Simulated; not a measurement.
# Se2Fe2, r2SCAN with spin-orbit coupling: a self-consistent calculation at fixed positions

Program: an electronic-structure code (development build), plane waves with its own PAW datasets. The cell is a crystal's, with a point defect. It was generated, and needn't be a real material.

## Input

Lengths are in Å, energies in eV and positions fractional. Keys for the starting density, mixing and convergence are left out.

```yaml
crystal:
  lattice:
    - [3.729149, 0.046689, -0.022016]
    - [0.046689, 3.722823, -0.004843]
    - [-0.032219, -0.007088, 5.596948]
  atoms:
    - { symbol: Se, position: [0.965109, 0.987888, 0.979549] }
    - { symbol: Fe, position: [0.532688, 0.510217, 0.018169], spin: 4, spin_axis: [0.9999, 0.01252, -0.0059] }
    - { symbol: Fe, position: [0.008724, 0.438634, 0.264372], spin: 4, spin_axis: [0.9999, 0.01252, -0.0059] }
    - { symbol: Se, position: [0.477505, 0.028686, 0.747136] }
kpoints:
  mp_grid: { grid: [5, 5, 3], shift: [0.0, 0.0, 0.5] }
magnetization:
  noncollinear: true
  spin_orbit: true
scf:
  occupations: { method: fermi_dirac, width: 0.0135 }
hamiltonian:
  pseudopotentials: { kind: paw_fr }
  xc: r2scan
basis:
  ecutwfc: 500
```

## Result

- Free energy: -19914.3981 eV per cell, -4978.5995 eV per atom (its zero depends on the PAW datasets)
- Energy extrapolated to zero smearing: -19914.3975 eV per cell
- Valence electrons: 64
- k-points at the start of the run: 75
- Spin: spinor wavefunctions
- Total spin moment of the cell: about (5.6, 0.1, 0.0) μB

Electrons near each atom are the smooth valence density's integral over a sphere (radii in Å: Se 1.40, Fe 1.40). The spheres may overlap, only waves up to 11 Å⁻¹ are summed, and the values aren't ionic charges. The spin moments are the program's own, under a smooth weight round each atom that overlaps its neighbours', so an atom can show some of a neighbour's spin and they needn't add up to the total.

| Atom | Electrons | Spin moment (x, y, z), μB |
|---|---|---|
| Se 1 | 15.66 | 0.04, 0.00, 0.00 |
| Fe 2 | 16.00 | 2.50, 0.03, -0.01 |
| Fe 3 | 15.52 | 2.80, 0.04, -0.02 |
| Se 4 | 15.46 | 0.02, 0.00, 0.00 |

Long-wave Fourier components of the smooth valence density, as the integral over the cell of the density times exp(-iG·r), in electrons:

| h k l | d, Å | Re | Im |
|---|---|---|---|
| 0 0 1 | 5.597 | 26.7 | -0.09 |
| 1 0 0 | 3.728 | -0.16 | 2.85 |
| 0 1 0 | 3.722 | -0.24 | -5.21 |
| 1 0 -1 | 3.119 | -2.21 | 24.7 |
| 0 1 -1 | 3.103 | 2.42 | -22.5 |
| 0 1 1 | 3.096 | -2.37 | 26.3 |
| 1 0 1 | 3.086 | -0.37 | -14.9 |
| 0 0 2 | 2.798 | -0.61 | 1.51 |
| 1 1 0 | 2.668 | -0.18 | -3.01 |
| 1 -1 0 | 2.602 | 1.36 | 1.27 |
| 1 1 -1 | 2.417 | 23.5 | 0.18 |
| 1 1 1 | 2.399 | 14.9 | 0.45 |
| 1 -1 -1 | 2.365 | 12.7 | -0.65 |
| 1 -1 1 | 2.353 | 26.0 | -0.18 |

This state isn't known to be the ground state.
